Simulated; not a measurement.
# SrF6Cr, r2SCAN +U: a self-consistent calculation at fixed positions

Program: an electronic-structure code (development build), plane waves with its own PAW datasets. The cell matches entry 1525279 of the Crystallography Open Database, at 1.022 times its volume per atom.

## Input

Lengths are in Å, energies in eV and positions fractional. Keys for the starting density, mixing and convergence are left out.

```yaml
crystal:
  lattice:
    - [3.58053511, 2.06722137, 2.30442615]
    - [-3.58053511, 2.06722137, 2.30442615]
    - [0.0, -4.13444274, 2.30442615]
  atoms:
    - { symbol: Sr, position: [0.5, 0.5, 0.5] }
    - { symbol: F, position: [0.263, 0.888, 0.263] }
    - { symbol: F, position: [0.263, 0.263, 0.888] }
    - { symbol: F, position: [0.888, 0.263, 0.263] }
    - { symbol: F, position: [0.737, 0.112, 0.737] }
    - { symbol: F, position: [0.112, 0.737, 0.737] }
    - { symbol: F, position: [0.737, 0.737, 0.112] }
    - { symbol: Cr, position: [0.0, 0.0, 0.0] }
kpoints:
  mp_grid: { grid: [4, 4, 4], shift: [0.0, 0.0, 0.0] }
magnetization:
  spin_polarized: true
scf:
  occupations: { method: fermi_dirac }
hamiltonian:
  pseudopotentials: { kind: paw }
  xc: r2scan
  hubbard:
    projectors: all-electron-ortho-atomic
    sites: [{ species: Cr, l: d, u_eff: 4.23 }]
basis:
  ecutwfc: 500
```

## Result

- Free energy: -11802.1315 eV per cell, -1475.2664 eV per atom (its zero depends on the PAW datasets)
- Energy extrapolated to zero smearing: -11802.1314 eV per cell
- Valence electrons: 66
- k-points at the start of the run: 36 (the crystal's symmetry wasn't imposed)
- Spin: collinear
- Total spin moment of the cell: about 2.0 μB

Electrons near each atom are the smooth valence density's integral over a sphere (radii in Å: Sr 1.40, F 0.96, Cr 1.40). The spheres may overlap, only waves up to 11 Å⁻¹ are summed, and the values aren't ionic charges. The spin moments are the program's own, from other spheres that don't overlap.

| Atom | Electrons | Spin moment, μB |
|---|---|---|
| Sr 1 | 7.90 | 0.00 |
| F 2 | 6.76 | -0.01 |
| F 3 | 6.76 | -0.01 |
| F 4 | 6.77 | 0.01 |
| F 5 | 6.76 | -0.01 |
| F 6 | 6.77 | 0.01 |
| F 7 | 6.76 | -0.01 |
| Cr 8 | 15.24 | 1.68 |

Eigenvalues of the Hubbard occupation matrices (spin up; spin down):

- Cr 8 3d: 0.27 0.33 0.35 0.97 0.97; 0.12 0.13 0.16 0.28 0.28

Long-wave Fourier components of the smooth valence density, as its integral over the cell times exp(-iG·r), in electrons:

| h k l | d, Å | Re | Im |
|---|---|---|---|
| 0 1 0 | 4.616 | 12.1 | 0.00 |
| 1 0 0 | 4.616 | 12.1 | 0.00 |
| 0 0 1 | 4.616 | 12.1 | 0.00 |
| 1 -1 0 | 3.580 | 10.5 | 0.00 |
| 0 1 -1 | 3.580 | 10.5 | 0.00 |
| 1 0 -1 | 3.580 | 10.5 | 0.00 |
| 0 1 1 | 3.019 | 15.6 | 0.00 |
| 1 0 1 | 3.019 | 15.7 | 0.00 |
| 1 1 0 | 3.019 | 15.7 | 0.00 |
| 1 -1 1 | 2.829 | 13.7 | 0.00 |
| 1 -1 -1 | 2.829 | 13.7 | 0.00 |
| 1 1 -1 | 2.829 | 13.7 | 0.00 |
| 0 2 0 | 2.308 | -6.04 | 0.00 |
| 2 0 0 | 2.308 | -5.94 | 0.00 |

This state isn't known to be the ground state.
